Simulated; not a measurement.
# Nb4Rh3Ge4, r2SCAN: a self-consistent calculation at fixed positions

Program: an electronic-structure code (development build), plane waves with its own PAW datasets. The cell is a crystal's, with a point defect. It was generated, and needn't be a real material.

## Input

Lengths are in Å, energies in eV and positions fractional. Keys for the starting density, mixing and convergence are left out.

```yaml
crystal:
  lattice:
    - [5.975512, -0.078854, -0.067739]
    - [-0.046909, 3.731467, -0.108261]
    - [-0.077397, -0.207934, 7.293371]
  atoms:
    - { symbol: Nb, position: [0.027962, 0.254051, 0.673546] }
    - { symbol: Nb, position: [0.480267, 0.790403, 0.167838] }
    - { symbol: Nb, position: [0.540733, 0.227495, 0.839637] }
    - { symbol: Nb, position: [0.972899, 0.741466, 0.321722] }
    - { symbol: Rh, position: [0.352446, 0.780038, 0.570627] }
    - { symbol: Rh, position: [0.652145, 0.27127, 0.443854] }
    - { symbol: Rh, position: [0.861783, 0.744527, 0.948492] }
    - { symbol: Ge, position: [0.272286, 0.248692, 0.369088] }
    - { symbol: Ge, position: [0.226436, 0.733614, 0.876951] }
    - { symbol: Ge, position: [0.751405, 0.243792, 0.114302] }
    - { symbol: Ge, position: [0.720876, 0.751868, 0.639465] }
kpoints:
  mp_grid: { grid: [3, 5, 3], shift: [0.5, 0.0, 0.5] }
magnetization:
  spin_polarized: false
scf:
  occupations: { method: fermi_dirac }
  lower_state_search: "off"
hamiltonian:
  pseudopotentials: { kind: paw }
  xc: r2scan
basis:
  ecutwfc: 500
```

## Result

- Free energy: -54714.2778 eV per cell, -4974.0253 eV per atom (its zero depends on the PAW datasets)
- Energy extrapolated to zero smearing: -54714.1744 eV per cell
- Valence electrons: 159
- k-points at the start of the run: 23
- Spin: not polarised

Electrons near each atom are the smooth valence density's integral over a sphere (radii in Å: Nb 1.40, Rh 1.40, Ge 1.40). The spheres may overlap, only waves up to 11 Å⁻¹ are summed, and the values aren't ionic charges.

| Atom | Electrons |
|---|---|
| Nb 1 | 11.53 |
| Nb 2 | 11.59 |
| Nb 3 | 11.67 |
| Nb 4 | 11.43 |
| Rh 5 | 16.91 |
| Rh 6 | 16.91 |
| Rh 7 | 16.97 |
| Ge 8 | 13.81 |
| Ge 9 | 13.75 |
| Ge 10 | 14.12 |
| Ge 11 | 14.15 |

Long-wave Fourier components of the smooth valence density, as its integral over the cell times exp(-iG·r), in electrons:

| h k l | d, Å | Re | Im |
|---|---|---|---|
| 0 0 1 | 7.283 | -10.5 | 6.83 |
| 1 0 0 | 5.973 | -9.93 | 13.1 |
| 1 0 -1 | 4.671 | 5.37 | 8.22 |
| 1 0 1 | 4.567 | 12.6 | 14.2 |
| 0 1 0 | 3.726 | 2.45 | 12.1 |
| 0 0 2 | 3.641 | 8.66 | 6.16 |
| 0 1 -1 | 3.398 | 16.0 | 11.7 |
| 0 1 1 | 3.242 | -15.5 | 10.9 |
| 1 -1 0 | 3.200 | -13.9 | -9.81 |
| 1 0 -2 | 3.142 | -21.5 | 1.02 |
| 1 1 0 | 3.124 | 5.33 | 6.15 |
| 1 0 2 | 3.078 | 12.2 | 14.3 |
| 2 0 0 | 2.986 | -20.7 | 5.47 |
| 1 -1 1 | 2.971 | -12.0 | -3.69 |

This state isn't known to be the ground state.
